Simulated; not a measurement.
# Sb4P6Ca4Cu2, r2SCAN: a self-consistent calculation at fixed positions

Program: an electronic-structure code (development build), plane waves with its own PAW datasets. The cell is a known structure type with other elements put in, then strained and with its atoms displaced. It was generated, and needn't be a real material.

## Input

Lengths are in Å, energies in eV and positions fractional. Keys for the starting density, mixing and convergence are left out.

```yaml
crystal:
  lattice:
    - [2.146654, 3.712625, -0.028895]
    - [-2.147656, 3.713203, -0.008036]
    - [-0.110612, -0.113068, 22.636895]
  atoms:
    - { symbol: Sb, position: [0.318106, 0.349901, 0.533434] }
    - { symbol: Sb, position: [0.665199, 0.648173, 0.040715] }
    - { symbol: Sb, position: [0.30954, 0.344727, 0.959498] }
    - { symbol: Sb, position: [0.643992, 0.69106, 0.457301] }
    - { symbol: P, position: [0.293166, 0.290918, 0.759008] }
    - { symbol: P, position: [0.682387, 0.686926, 0.248008] }
    - { symbol: Ca, position: [0.983913, 0.971924, 0.658251] }
    - { symbol: Ca, position: [0.99881, 0.038265, 0.157207] }
    - { symbol: Ca, position: [0.979466, 0.025607, 0.848278] }
    - { symbol: Ca, position: [0.0008, 0.9954, 0.348209] }
    - { symbol: P, position: [0.38529, 0.303606, 0.075781] }
    - { symbol: P, position: [0.679132, 0.64267, 0.58076] }
    - { symbol: P, position: [0.306327, 0.334653, 0.421109] }
    - { symbol: P, position: [0.703992, 0.697451, 0.927278] }
    - { symbol: Cu, position: [0.358583, 0.250533, 0.252483] }
    - { symbol: Cu, position: [0.656284, 0.659371, 0.752968] }
kpoints:
  mp_grid: { grid: [5, 5, 1], shift: [0.0, 0.0, 0.0] }
magnetization:
  spin_polarized: false
scf:
  occupations: { method: fermi_dirac }
  lower_state_search: "off"
hamiltonian:
  pseudopotentials: { kind: paw }
  xc: r2scan
basis:
  ecutwfc: 500
```

## Result

- Free energy: -51101.2995 eV per cell, -3193.8312 eV per atom (its zero depends on the PAW datasets)
- Energy extrapolated to zero smearing: -51101.1571 eV per cell
- Valence electrons: 168
- k-points at the start of the run: 13
- Spin: not polarised

Electrons near each atom are the smooth valence density's integral over a sphere (radii in Å: Sb 1.40, P 1.39, Ca 1.40, Cu 1.40). The spheres may overlap, only waves up to 11 Å⁻¹ are summed, and the values aren't ionic charges.

| Atom | Electrons |
|---|---|
| Sb 1 | 13.19 |
| Sb 2 | 13.28 |
| Sb 3 | 13.34 |
| Sb 4 | 13.27 |
| P 5 | 4.43 |
| P 6 | 4.58 |
| Ca 7 | 8.35 |
| Ca 8 | 8.37 |
| Ca 9 | 8.38 |
| Ca 10 | 8.39 |
| P 11 | 4.69 |
| P 12 | 4.54 |
| P 13 | 4.74 |
| P 14 | 4.78 |
| Cu 15 | 18.63 |
| Cu 16 | 18.50 |

Long-wave Fourier components of the smooth valence density, as its integral over the cell times exp(-iG·r), in electrons:

| h k l | d, Å | Re | Im |
|---|---|---|---|
| 0 0 1 | 22.635 | 0.51 | -0.86 |
| 0 0 2 | 11.318 | 0.57 | 3.49 |
| 0 0 3 | 7.545 | -0.92 | -1.92 |
| 0 0 4 | 5.659 | 41.0 | 0.54 |
| 0 0 5 | 4.527 | 0.29 | -1.25 |
| 0 0 6 | 3.772 | -20.0 | 2.28 |
| 0 1 0 | 3.718 | -11.0 | -3.06 |
| 1 0 0 | 3.717 | -19.0 | 1.01 |
| 1 1 0 | 3.713 | -23.3 | -5.25 |
| 1 0 -1 | 3.676 | 18.1 | -1.29 |
| 0 1 1 | 3.671 | -22.3 | -11.5 |
| 1 1 -1 | 3.670 | -13.6 | -7.44 |
| 0 1 -1 | 3.667 | 19.9 | 5.41 |
| 1 0 1 | 3.660 | -16.1 | 5.09 |

This state isn't known to be the ground state.
